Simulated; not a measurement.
# Tl2Se4Al2, revPBE: a self-consistent calculation at fixed positions

Program: an electronic-structure code (development build), plane waves with its own PAW datasets. The cell is strained, with displaced atoms. It was generated, and needn't be a real material.

## Input

Lengths are in Å, energies in eV and positions fractional. Keys for the starting density, mixing and convergence are left out.

```yaml
crystal:
  lattice:
    - [0.013129, -0.098955, 6.234323]
    - [3.953016, -4.043033, 3.189206]
    - [4.008656, 4.111803, -3.172328]
  atoms:
    - { symbol: Tl, position: [0.300952, 0.971149, 0.953576] }
    - { symbol: Tl, position: [0.718357, 0.950408, 0.970578] }
    - { symbol: Se, position: [0.690312, 0.499547, 0.827921] }
    - { symbol: Se, position: [0.141224, 0.149901, 0.522784] }
    - { symbol: Se, position: [0.300736, 0.52306, 0.188475] }
    - { symbol: Se, position: [0.874327, 0.837993, 0.536117] }
    - { symbol: Al, position: [0.749886, 0.516929, 0.529503] }
    - { symbol: Al, position: [0.272186, 0.555489, 0.518219] }
kpoints:
  mp_grid: { grid: [4, 3, 3], shift: [0.0, 0.5, 0.0] }
magnetization:
  spin_polarized: false
scf:
  occupations: { method: fermi_dirac }
  lower_state_search: "off"
hamiltonian:
  pseudopotentials: { kind: paw }
  xc: revpbe
basis:
  ecutwfc: 420
```

## Result

- Free energy: -45884.9012 eV per cell, -5735.6126 eV per atom (its zero depends on the PAW datasets)
- Energy extrapolated to zero smearing: -45884.9011 eV per cell
- Valence electrons: 96
- k-points at the start of the run: 19
- Spin: not polarised

Electrons near each atom are the smooth valence density's integral over a sphere (radii in Å: Tl 1.40, Se 1.40, Al 1.40). The spheres may overlap, only waves up to 11 Å⁻¹ are summed, and the values aren't ionic charges.

| Atom | Electrons |
|---|---|
| Tl 1 | 11.39 |
| Tl 2 | 11.37 |
| Se 3 | 15.30 |
| Se 4 | 15.04 |
| Se 5 | 15.15 |
| Se 6 | 15.13 |
| Al 7 | 2.33 |
| Al 8 | 2.51 |

Long-wave Fourier components of the smooth valence density, as its integral over the cell times exp(-iG·r), in electrons:

| h k l | d, Å | Re | Im |
|---|---|---|---|
| 0 0 1 | 5.711 | 1.02 | 10.1 |
| 0 1 0 | 5.613 | 4.59 | 8.46 |
| 1 1 -1 | 5.006 | -18.3 | 1.77 |
| 1 1 0 | 4.918 | -1.21 | -1.76 |
| 1 0 -1 | 4.896 | -3.52 | 0.97 |
| 1 0 0 | 4.854 | 3.68 | -0.94 |
| 0 1 -1 | 4.026 | -5.58 | -2.62 |
| 0 1 1 | 3.980 | -6.12 | 10.7 |
| 1 1 -2 | 3.165 | -34.0 | -2.15 |
| 1 2 -1 | 3.138 | 28.8 | 2.37 |
| 1 0 -2 | 3.126 | 29.1 | 9.71 |
| 2 1 -1 | 3.116 | 28.7 | 4.82 |
| 1 2 0 | 3.105 | -36.9 | -1.44 |
| 1 1 1 | 3.099 | 23.1 | -4.55 |

This state isn't known to be the ground state.
